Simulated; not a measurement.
# Yb2Te2, PBE: a self-consistent calculation at fixed positions

Program: an electronic-structure code (development build), plane waves with its own PAW datasets. The cell matches entry 1527816 of the Crystallography Open Database, at 1.009 times its volume per atom.

## Input

Lengths are in Å, energies in eV and positions fractional. Keys for the starting density, mixing and convergence are left out.

```yaml
crystal:
  lattice:
    - [3.1948163, 3.1948163, 6.38963259]
    - [6.38963259, 3.1948163, 3.1948163]
    - [3.1948163, 6.38963259, 3.1948163]
  atoms:
    - { symbol: Yb, position: [0.0, 0.0, 0.0] }
    - { symbol: Yb, position: [0.5, 0.5, 0.5] }
    - { symbol: Te, position: [0.25, 0.25, 0.25] }
    - { symbol: Te, position: [0.75, 0.75, 0.75] }
kpoints:
  mp_grid: { grid: [5, 5, 5], shift: [0.0, 0.0, 0.0] }
magnetization:
  spin_polarized: true
scf:
  occupations: { method: fermi_dirac }
hamiltonian:
  pseudopotentials: { kind: paw }
  xc: pbe
basis:
  ecutwfc: 420
```

## Result

- Free energy: -41556.0832 eV per cell, -10389.0208 eV per atom (its zero depends on the PAW datasets)
- Energy extrapolated to zero smearing: -41556.0277 eV per cell
- Valence electrons: 80
- k-points at the start of the run: 19
- Spin: collinear, with every site's spin moment under 0.01 μB

Electrons near each atom are the smooth valence density's integral over a sphere (radii in Å: Yb 1.40, Te 1.40). The spheres may overlap, only waves up to 11 Å⁻¹ are summed, and the values aren't ionic charges.

| Atom | Electrons |
|---|---|
| Yb 1 | 22.00 |
| Yb 2 | 22.00 |
| Te 3 | 14.24 |
| Te 4 | 14.24 |

Long-wave Fourier components of the smooth valence density, as its integral over the cell times exp(-iG·r), in electrons:

| h k l | d, Å | Re | Im |
|---|---|---|---|
| 2 2 2 | 3.689 | 14.4 | 0.00 |
| 1 1 0 | 3.689 | 14.4 | 0.00 |
| 0 1 1 | 3.689 | 14.4 | 0.00 |
| 1 0 1 | 3.689 | 14.4 | 0.00 |
| 1 2 1 | 3.195 | 54.0 | 0.00 |
| 2 1 1 | 3.195 | 54.0 | 0.00 |
| 1 1 2 | 3.195 | 54.0 | 0.00 |
| 3 3 2 | 2.259 | 40.9 | 0.00 |
| 2 3 3 | 2.259 | 40.9 | 0.00 |
| 3 2 3 | 2.259 | 40.9 | 0.00 |
| 1 -1 0 | 2.259 | 40.9 | 0.00 |
| 0 1 -1 | 2.259 | 40.9 | 0.00 |
| 1 0 -1 | 2.259 | 40.9 | 0.00 |
| 3 4 3 | 1.927 | 11.8 | 0.00 |

This state isn't known to be the ground state.
